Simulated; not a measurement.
# Al4Cu2Mg2, r2SCAN: a self-consistent calculation at fixed positions

Program: an electronic-structure code (development build), plane waves with its own PAW datasets. The cell is disordered. It was generated, and needn't be a real material.

## Input

Lengths are in Å, energies in eV and positions fractional. Keys for the starting density, mixing and convergence are left out.

```yaml
crystal:
  lattice:
    - [6.139906, 0.43712, 0.298213]
    - [0.328586, 3.93531, 0.475666]
    - [-0.612807, 0.695914, 5.884251]
  atoms:
    - { symbol: Al, position: [0.602383, 0.812471, 0.094534] }
    - { symbol: Al, position: [0.262544, 0.234912, 0.920529] }
    - { symbol: Al, position: [0.292382, 0.006331, 0.327962] }
    - { symbol: Al, position: [0.343212, 0.434115, 0.531046] }
    - { symbol: Cu, position: [0.001419, 0.819794, 0.851152] }
    - { symbol: Cu, position: [0.922827, 0.310072, 0.190174] }
    - { symbol: Mg, position: [0.690709, 0.97292, 0.492502] }
    - { symbol: Mg, position: [0.679255, 0.38011, 0.810883] }
kpoints:
  mp_grid: { grid: [3, 5, 3], shift: [0.0, 0.0, 0.0] }
magnetization:
  spin_polarized: false
scf:
  occupations: { method: gaussian, width: 0.2818 }
  lower_state_search: "off"
hamiltonian:
  pseudopotentials: { kind: paw }
  xc: r2scan
basis:
  ecutwfc: 500
```

## Result

- Free energy: -19272.2354 eV per cell, -2409.0294 eV per atom (its zero depends on the PAW datasets)
- Energy extrapolated to zero smearing: -19272.1830 eV per cell
- Valence electrons: 70
- k-points at the start of the run: 23
- Spin: not polarised

Electrons near each atom are the smooth valence density's integral over a sphere (radii in Å: Al 1.40, Cu 1.40, Mg 1.40). The spheres may overlap, only waves up to 11 Å⁻¹ are summed, and the values aren't ionic charges.

| Atom | Electrons |
|---|---|
| Al 1 | 2.19 |
| Al 2 | 2.36 |
| Al 3 | 2.59 |
| Al 4 | 2.45 |
| Cu 5 | 18.43 |
| Cu 6 | 18.53 |
| Mg 7 | 9.18 |
| Mg 8 | 9.27 |

Long-wave Fourier components of the smooth valence density, as the integral over the cell of the density times exp(-iG·r), in electrons:

| h k l | d, Å | Re | Im |
|---|---|---|---|
| 1 0 0 | 6.063 | 22.7 | 19.9 |
| 0 0 1 | 5.783 | 11.8 | 4.06 |
| 1 0 -1 | 4.375 | 15.9 | 1.90 |
| 1 0 1 | 4.017 | 17.5 | -3.58 |
| 0 1 0 | 3.817 | 3.60 | -5.08 |
| 0 1 1 | 3.599 | -26.1 | 4.12 |
| 1 1 0 | 3.517 | 9.76 | 1.90 |
| 1 1 1 | 3.257 | -13.4 | 5.13 |
| 2 0 0 | 3.031 | 12.2 | 1.95 |
| 1 -1 0 | 3.004 | -7.76 | -3.54 |
| 1 -1 -1 | 2.955 | -25.3 | -27.1 |
| 0 0 2 | 2.891 | -12.3 | 9.58 |
| 0 1 -1 | 2.888 | 11.2 | -4.26 |
| 1 1 -1 | 2.803 | 30.7 | -14.5 |

This state isn't known to be the ground state.
